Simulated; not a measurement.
# Ga4Th2, PBE: a self-consistent calculation at fixed positions

Program: an electronic-structure code (development build), plane waves with its own PAW datasets. The cell is a known structure type with other elements put in, then strained and with its atoms displaced. It was generated, and needn't be a real material.

## Input

Lengths are in Å, energies in eV and positions fractional. Keys for the starting density, mixing and convergence are left out.

```yaml
crystal:
  lattice:
    - [0.008901, 4.077689, 4.076474]
    - [4.046919, 0.013452, 4.071923]
    - [4.051987, 4.078206, 0.008384]
  atoms:
    - { symbol: Ga, position: [0.613304, 0.635147, 0.621159] }
    - { symbol: Ga, position: [0.146318, 0.60775, 0.616825] }
    - { symbol: Ga, position: [0.648943, 0.61684, 0.106535] }
    - { symbol: Ga, position: [0.61765, 0.128912, 0.614898] }
    - { symbol: Th, position: [0.999668, 0.984453, 0.012734] }
    - { symbol: Th, position: [0.252726, 0.252616, 0.241269] }
kpoints:
  mp_grid: { grid: [4, 4, 4], shift: [0.0, 0.0, 0.5] }
magnetization:
  spin_polarized: false
scf:
  occupations: { method: fermi_dirac }
  lower_state_search: "off"
hamiltonian:
  pseudopotentials: { kind: paw }
  xc: pbe
basis:
  ecutwfc: 420
```

## Result

- Free energy: -41602.0292 eV per cell, -6933.6715 eV per atom (its zero depends on the PAW datasets)
- Energy extrapolated to zero smearing: -41601.9431 eV per cell
- Valence electrons: 76
- k-points at the start of the run: 32
- Spin: not polarised

Electrons near each atom are the smooth valence density's integral over a sphere (radii in Å: Ga 1.40, Th 1.40). The spheres may overlap, only waves up to 11 Å⁻¹ are summed, and the values aren't ionic charges.

| Atom | Electrons |
|---|---|
| Ga 1 | 11.93 |
| Ga 2 | 11.95 |
| Ga 3 | 11.91 |
| Ga 4 | 11.93 |
| Th 5 | 8.54 |
| Th 6 | 8.54 |

Long-wave Fourier components of the smooth valence density, as its integral over the cell times exp(-iG·r), in electrons:

| h k l | d, Å | Re | Im |
|---|---|---|---|
| 1 1 1 | 4.702 | -7.67 | -8.83 |
| 0 0 1 | 4.689 | -8.11 | 7.53 |
| 1 0 0 | 4.689 | -9.16 | 7.45 |
| 0 1 0 | 4.682 | -9.31 | 8.01 |
| 1 0 1 | 4.071 | 3.38 | -0.67 |
| 1 1 0 | 4.070 | -0.93 | 0.90 |
| 0 1 1 | 4.045 | -0.90 | -0.14 |
| 2 1 1 | 2.883 | 6.73 | 0.06 |
| 1 1 2 | 2.874 | 6.71 | 0.35 |
| 0 1 -1 | 2.874 | 6.68 | 1.44 |
| 1 2 1 | 2.870 | 6.60 | 1.93 |
| 1 0 -1 | 2.868 | 7.15 | 4.30 |
| 1 -1 0 | 2.865 | 6.67 | 0.61 |
| 2 1 2 | 2.458 | 13.1 | -14.6 |

This state isn't known to be the ground state.
